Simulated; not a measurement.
# Ag8Mg8Sb8, LDA: a self-consistent calculation at fixed positions

Program: an electronic-structure code (development build), plane waves with its own PAW datasets. The cell is a crystal's, with a point defect. It was generated, and needn't be a real material.

## Input

Lengths are in Å, energies in eV and positions fractional. Keys for the starting density, mixing and convergence are left out.

```yaml
crystal:
  lattice:
    - [-3.498335, 6.869099, 3.355296]
    - [6.823951, -0.013833, 6.565538]
    - [3.297931, 6.682528, -3.182557]
  atoms:
    - { symbol: Ag, position: [0.095035, 0.249364, 0.14086] }
    - { symbol: Mg, position: [0.103716, 0.730359, 0.129411] }
    - { symbol: Ag, position: [0.60591, 0.760857, 0.648891] }
    - { symbol: Ag, position: [0.678899, 0.003307, 0.095765] }
    - { symbol: Ag, position: [0.608243, 0.221589, 0.643855] }
    - { symbol: Ag, position: [0.619112, 0.501028, 0.140572] }
    - { symbol: Ag, position: [0.123564, 0.513513, 0.620784] }
    - { symbol: Ag, position: [0.110667, 0.001572, 0.595805] }
    - { symbol: Mg, position: [0.218311, 0.527012, 0.249451] }
    - { symbol: Mg, position: [0.21171, 0.020607, 0.261127] }
    - { symbol: Mg, position: [0.722675, 0.725969, 0.251305] }
    - { symbol: Mg, position: [0.767925, 0.990032, 0.763445] }
    - { symbol: Mg, position: [0.747757, 0.261269, 0.246991] }
    - { symbol: Mg, position: [0.777043, 0.49395, 0.740836] }
    - { symbol: Mg, position: [0.267531, 0.264427, 0.717088] }
    - { symbol: Ag, position: [0.219892, 0.763173, 0.796781] }
    - { symbol: Sb, position: [0.996559, 0.029766, 0.000197] }
    - { symbol: Sb, position: [0.011978, 0.515146, 0.979403] }
    - { symbol: Sb, position: [0.531904, 0.503298, 0.494692] }
    - { symbol: Sb, position: [0.502204, 0.735134, 0.021766] }
    - { symbol: Sb, position: [0.47248, 0.974957, 0.493158] }
    - { symbol: Sb, position: [0.498681, 0.221376, 0.04628] }
    - { symbol: Sb, position: [0.993339, 0.265372, 0.504066] }
    - { symbol: Sb, position: [0.998451, 0.77713, 0.482057] }
kpoints:
  mp_grid: { grid: [3, 2, 3], shift: [0.0, 0.5, 0.5] }
magnetization:
  spin_polarized: false
scf:
  occupations: { method: fermi_dirac }
  lower_state_search: "off"
hamiltonian:
  pseudopotentials: { kind: paw }
  xc: lda
basis:
  ecutwfc: 420
```

## Result

- Free energy: -125565.3444 eV per cell, -5231.8894 eV per atom (its zero depends on the PAW datasets)
- Energy extrapolated to zero smearing: -125565.2467 eV per cell
- Valence electrons: 352
- k-points at the start of the run: 9
- Spin: not polarised

Electrons near each atom are the smooth valence density's integral over a sphere (radii in Å: Ag 1.40, Mg 1.40, Sb 1.40). The spheres may overlap, only waves up to 11 Å⁻¹ are summed, and the values aren't ionic charges.

| Atom | Electrons |
|---|---|
| Ag 1 | 18.18 |
| Mg 2 | 9.22 |
| Ag 3 | 18.07 |
| Ag 4 | 18.27 |
| Ag 5 | 18.03 |
| Ag 6 | 18.20 |
| Ag 7 | 18.11 |
| Ag 8 | 18.22 |
| Mg 9 | 8.84 |
| Mg 10 | 8.90 |
| Mg 11 | 8.88 |
| Mg 12 | 8.89 |
| Mg 13 | 8.82 |
| Mg 14 | 8.73 |
| Mg 15 | 8.72 |
| Ag 16 | 17.97 |
| Sb 17 | 13.20 |
| Sb 18 | 13.17 |
| Sb 19 | 13.11 |
| Sb 20 | 13.11 |
| Sb 21 | 13.03 |
| Sb 22 | 13.08 |
| Sb 23 | 13.11 |
| Sb 24 | 13.17 |

Long-wave Fourier components of the smooth valence density, as the integral over the cell of the density times exp(-iG·r), in electrons:

| h k l | d, Å | Re | Im |
|---|---|---|---|
| 0 1 0 | 9.463 | 3.92 | 3.06 |
| 1 0 0 | 7.878 | 7.48 | 3.21 |
| 0 0 1 | 7.594 | -3.24 | 7.51 |
| 1 0 1 | 6.772 | 9.07 | 13.2 |
| 1 -1 0 | 6.156 | -3.57 | 9.27 |
| 0 1 1 | 6.012 | -16.4 | 3.86 |
| 1 1 0 | 5.958 | 8.07 | -5.25 |
| 0 1 -1 | 5.837 | 15.5 | -7.01 |
| 1 -1 1 | 5.511 | -1.37 | -5.85 |
| 1 1 1 | 5.502 | -11.0 | 8.29 |
| 0 2 0 | 4.731 | 1.28 | -13.5 |
| 1 0 -1 | 4.709 | -12.9 | 9.21 |
| 1 -1 -1 | 4.282 | -5.42 | 32.3 |
| 1 1 -1 | 4.152 | 14.3 | 7.51 |

This state isn't known to be the ground state.
